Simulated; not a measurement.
# Gd2PtGe4Al6, PBE: a self-consistent calculation at fixed positions

Program: an electronic-structure code (development build), plane waves with its own PAW datasets. The cell is disordered. It was generated, and needn't be a real material.

## Input

Lengths are in Å, energies in eV and positions fractional. Keys for the starting density, mixing and convergence are left out.

```yaml
crystal:
  lattice:
    - [6.641774, 0.724684, -0.788263]
    - [0.916152, 6.699304, -0.461688]
    - [-0.695194, -0.439787, 6.760877]
  atoms:
    - { symbol: Gd, position: [0.105195, 0.972321, 0.335082] }
    - { symbol: Gd, position: [0.141383, 0.616301, 0.889469] }
    - { symbol: Pt, position: [0.821875, 0.582086, 0.145371] }
    - { symbol: Ge, position: [0.50341, 0.611712, 0.330638] }
    - { symbol: Ge, position: [0.729523, 0.267988, 0.87138] }
    - { symbol: Ge, position: [0.282734, 0.439474, 0.491427] }
    - { symbol: Ge, position: [0.638588, 0.115204, 0.372841] }
    - { symbol: Al, position: [0.285482, 0.252977, 0.132578] }
    - { symbol: Al, position: [0.430257, 0.760162, 0.686296] }
    - { symbol: Al, position: [0.468883, 0.877121, 0.074261] }
    - { symbol: Al, position: [0.363328, 0.16421, 0.751863] }
    - { symbol: Al, position: [0.7501, 0.902463, 0.681625] }
    - { symbol: Al, position: [0.894369, 0.413667, 0.499822] }
kpoints:
  mp_grid: { grid: [3, 3, 3], shift: [0.5, 0.5, 0.0] }
magnetization:
  spin_polarized: false
scf:
  occupations: { method: fermi_dirac }
  lower_state_search: "off"
hamiltonian:
  pseudopotentials: { kind: paw }
  xc: pbe
basis:
  ecutwfc: 420
```

## Result

- Free energy: -51577.8751 eV per cell, -3967.5289 eV per atom (its zero depends on the PAW datasets)
- Energy extrapolated to zero smearing: -51576.9670 eV per cell
- Valence electrons: 128
- k-points at the start of the run: 14
- Spin: not polarised

Electrons near each atom are the smooth valence density's integral over a sphere (radii in Å: Gd 1.40, Pt 1.40, Ge 1.40, Al 1.40). The spheres may overlap, only waves up to 11 Å⁻¹ are summed, and the values aren't ionic charges.

| Atom | Electrons |
|---|---|
| Gd 1 | 15.84 |
| Gd 2 | 15.88 |
| Pt 3 | 16.84 |
| Ge 4 | 12.98 |
| Ge 5 | 12.62 |
| Ge 6 | 12.98 |
| Ge 7 | 12.85 |
| Al 8 | 2.14 |
| Al 9 | 2.20 |
| Al 10 | 2.18 |
| Al 11 | 2.10 |
| Al 12 | 2.04 |
| Al 13 | 1.91 |

Long-wave Fourier components of the smooth valence density, as its integral over the cell times exp(-iG·r), in electrons:

| h k l | d, Å | Re | Im |
|---|---|---|---|
| 0 0 1 | 6.608 | -5.53 | -24.4 |
| 0 1 0 | 6.536 | -21.0 | 3.34 |
| 1 0 0 | 6.391 | -0.15 | 1.32 |
| 1 1 0 | 5.185 | 15.0 | 12.8 |
| 1 0 -1 | 5.123 | 8.44 | 10.2 |
| 0 1 -1 | 4.885 | -22.5 | 14.0 |
| 1 1 -1 | 4.642 | 10.8 | -6.00 |
| 0 1 1 | 4.441 | -3.18 | 2.24 |
| 1 0 1 | 4.200 | 21.2 | 18.9 |
| 1 -1 0 | 4.131 | -10.9 | -4.65 |
| 1 1 1 | 3.681 | -23.8 | -6.36 |
| 1 -1 -1 | 3.613 | -11.5 | 5.81 |
| 1 -1 1 | 3.402 | -30.5 | -38.1 |
| 0 0 2 | 3.304 | -3.13 | 37.5 |

This state isn't known to be the ground state.
